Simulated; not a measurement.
# NaSe, a composed functional: a self-consistent calculation at fixed positions

Program: an electronic-structure code (development build), plane waves with its own PAW datasets. The cell is a known structure type with other elements put in, then strained and with its atoms displaced. It was generated, and needn't be a real material.

## Input

Lengths are in Å, energies in eV and positions fractional. Keys for the starting density, mixing and convergence are left out.

```yaml
crystal:
  lattice:
    - [-0.001329, 2.687478, 2.759969]
    - [2.947582, -0.115518, 2.874158]
    - [2.897318, 2.751404, -0.065254]
  atoms:
    - { symbol: Na, position: [0.98602, 0.996742, 0.026699] }
    - { symbol: Se, position: [0.514305, 0.482264, 0.495969] }
kpoints:
  mp_grid: { grid: [6, 5, 5], shift: [0.0, 0.5, 0.5] }
magnetization:
  spin_polarized: false
scf:
  occupations: { method: gaussian, width: 0.2585 }
  lower_state_search: "off"
hamiltonian:
  pseudopotentials: { kind: paw }
  xc: { exchange: r2scan, correlation: pbesol }
basis:
  ecutwfc: 500
```

## Result

- Free energy: -6975.5713 eV per cell, -3487.7856 eV per atom (its zero depends on the PAW datasets)
- Energy extrapolated to zero smearing: -6975.5233 eV per cell
- Valence electrons: 25
- k-points at the start of the run: 76
- Spin: not polarised

Electrons near each atom are the smooth valence density's integral over a sphere (radii in Å: Na 1.40, Se 1.40). The spheres may overlap, only waves up to 11 Å⁻¹ are summed, and the values aren't ionic charges.

| Atom | Electrons |
|---|---|
| Na 1 | 8.36 |
| Se 2 | 14.86 |

Long-wave Fourier components of the smooth valence density, as its integral over the cell times exp(-iG·r), in electrons:

| h k l | d, Å | Re | Im |
|---|---|---|---|
| 0 1 0 | 3.398 | -4.66 | -1.16 |
| 0 0 1 | 3.321 | -4.75 | -1.46 |
| 1 0 0 | 3.217 | -4.53 | 1.63 |
| 1 1 1 | 3.214 | -4.55 | -0.94 |
| 0 1 1 | 2.922 | 17.1 | 0.49 |
| 1 1 0 | 2.845 | 17.0 | 0.93 |
| 1 0 1 | 2.773 | 16.7 | -1.18 |
| 1 2 1 | 2.055 | 13.3 | 1.04 |
| 0 1 -1 | 2.052 | 13.2 | 1.70 |
| 1 -1 0 | 2.029 | 13.1 | -1.20 |
| 1 0 -1 | 2.022 | 13.0 | 0.46 |
| 1 1 2 | 1.994 | 12.9 | -0.64 |
| 2 1 1 | 1.925 | 12.7 | -0.18 |
| 0 2 1 | 1.777 | -1.79 | -2.29 |

This state isn't known to be the ground state.
